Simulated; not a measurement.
# B2Ir4, PBE: a self-consistent calculation at fixed positions

Program: an electronic-structure code (development build), plane waves with its own PAW datasets. The cell is a known structure type with other elements put in, at an estimated volume. It was generated, and needn't be a real material.

## Input

Lengths are in Å, energies in eV and positions fractional. Keys for the starting density, mixing and convergence are left out.

```yaml
crystal:
  lattice:
    - [0.0, 3.20055633, 3.20055633]
    - [3.20055633, 0.0, 3.20055633]
    - [3.20055633, 3.20055633, 0.0]
  atoms:
    - { symbol: B, position: [0.0, 0.0, 0.0] }
    - { symbol: B, position: [0.25, 0.25, 0.25] }
    - { symbol: Ir, position: [0.625, 0.625, 0.625] }
    - { symbol: Ir, position: [0.125, 0.625, 0.625] }
    - { symbol: Ir, position: [0.625, 0.625, 0.125] }
    - { symbol: Ir, position: [0.625, 0.125, 0.625] }
kpoints:
  mp_grid: { grid: [5, 5, 5], shift: [0.0, 0.0, 0.0] }
magnetization:
  spin_polarized: false
scf:
  occupations: { method: fermi_dirac, width: 0.0215 }
  lower_state_search: "off"
hamiltonian:
  pseudopotentials: { kind: paw }
  xc: pbe
basis:
  ecutwfc: 420
```

## Result

- Free energy: -48032.1538 eV per cell, -8005.3590 eV per atom (its zero depends on the PAW datasets)
- Energy extrapolated to zero smearing: -48032.1524 eV per cell
- Valence electrons: 74
- k-points at the start of the run: 10
- Spin: not polarised

Electrons near each atom are the smooth valence density's integral over a sphere (radii in Å: B 1.15, Ir 1.40). The spheres may overlap, only waves up to 11 Å⁻¹ are summed, and the values aren't ionic charges.

| Atom | Electrons |
|---|---|
| B 1 | 2.40 |
| B 2 | 2.40 |
| Ir 3 | 17.82 |
| Ir 4 | 17.82 |
| Ir 5 | 17.82 |
| Ir 6 | 17.82 |

Long-wave Fourier components of the smooth valence density, as its integral over the cell times exp(-iG·r), in electrons:

| h k l | d, Å | Re | Im |
|---|---|---|---|
| 0 1 0 | 3.696 | -15.0 | 15.0 |
| 1 0 0 | 3.696 | -15.0 | 15.0 |
| 1 1 1 | 3.696 | -15.0 | -15.0 |
| 0 0 1 | 3.696 | -15.0 | 15.0 |
| 1 -1 0 | 2.263 | 1.22 | 0.00 |
| 0 1 -1 | 2.263 | 1.22 | 0.00 |
| 1 0 -1 | 2.263 | 1.22 | 0.00 |
| 1 1 2 | 2.263 | 1.22 | 0.00 |
| 1 2 1 | 2.263 | 1.22 | 0.00 |
| 2 1 1 | 2.263 | 1.22 | 0.00 |
| 0 2 1 | 1.930 | 7.88 | 7.88 |
| 2 0 1 | 1.930 | 7.88 | 7.88 |
| 1 2 0 | 1.930 | 7.88 | 7.88 |
| 1 2 2 | 1.930 | 7.88 | -7.88 |

This state isn't known to be the ground state.
